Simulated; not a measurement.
# H2Os2Y, r2SCAN: a self-consistent calculation at fixed positions

Program: an electronic-structure code (development build), plane waves with its own PAW datasets. The cell is a known structure type with other elements put in, then strained and with its atoms displaced. It was generated, and needn't be a real material.

## Input

Lengths are in Å, energies in eV and positions fractional. Keys for the starting density, mixing and convergence are left out.

```yaml
crystal:
  lattice:
    - [-0.002932, 3.897856, 0.002204]
    - [3.89725, -0.002932, -0.003438]
    - [1.951237, 1.944847, -4.624302]
  atoms:
    - { symbol: H, position: [0.386908, 0.392453, 0.236971] }
    - { symbol: H, position: [0.611702, 0.620599, 0.756622] }
    - { symbol: Os, position: [0.731504, 0.254966, 0.513701] }
    - { symbol: Os, position: [0.265566, 0.760957, 0.498324] }
    - { symbol: "Y", position: [0.970112, 0.006391, 0.997251] }
kpoints:
  mp_grid: { grid: [5, 5, 4], shift: [0.0, 0.5, 0.5] }
magnetization:
  spin_polarized: false
scf:
  occupations: { method: fermi_dirac, width: 0.0229 }
  lower_state_search: "off"
hamiltonian:
  pseudopotentials: { kind: paw }
  xc: r2scan
basis:
  ecutwfc: 500
```

## Result

- Free energy: -26684.3467 eV per cell, -5336.8693 eV per atom (its zero depends on the PAW datasets)
- Energy extrapolated to zero smearing: -26684.3438 eV per cell
- Valence electrons: 45
- k-points at the start of the run: 50
- Spin: not polarised

Electrons near each atom are the smooth valence density's integral over a sphere (radii in Å: H 0.66, Os 1.40, Y 1.40). The spheres may overlap, only waves up to 11 Å⁻¹ are summed, and the values aren't ionic charges.

| Atom | Electrons |
|---|---|
| H 1 | 0.52 |
| H 2 | 0.53 |
| Os 3 | 14.79 |
| Os 4 | 14.79 |
| Y 5 | 8.94 |

Long-wave Fourier components of the smooth valence density, as its integral over the cell times exp(-iG·r), in electrons:

| h k l | d, Å | Re | Im |
|---|---|---|---|
| 0 0 1 | 4.624 | -17.2 | 1.09 |
| 0 1 1 | 3.594 | 6.02 | -0.18 |
| 1 0 0 | 3.593 | 2.86 | 1.15 |
| 1 0 1 | 3.590 | 6.49 | 1.23 |
| 0 1 0 | 3.589 | 5.71 | -0.24 |
| 1 -1 0 | 2.758 | -10.7 | 0.17 |
| 1 1 1 | 2.754 | -10.6 | 2.08 |
| 0 1 2 | 2.420 | 3.42 | 0.12 |
| 1 0 -1 | 2.419 | 6.55 | 0.72 |
| 1 0 2 | 2.417 | 4.21 | 0.87 |
| 0 1 -1 | 2.416 | 3.49 | -0.26 |
| 1 -1 -1 | 2.371 | 17.2 | 2.13 |
| 1 -1 1 | 2.366 | 17.3 | 1.21 |
| 1 1 2 | 2.366 | 17.1 | -0.88 |

This state isn't known to be the ground state.
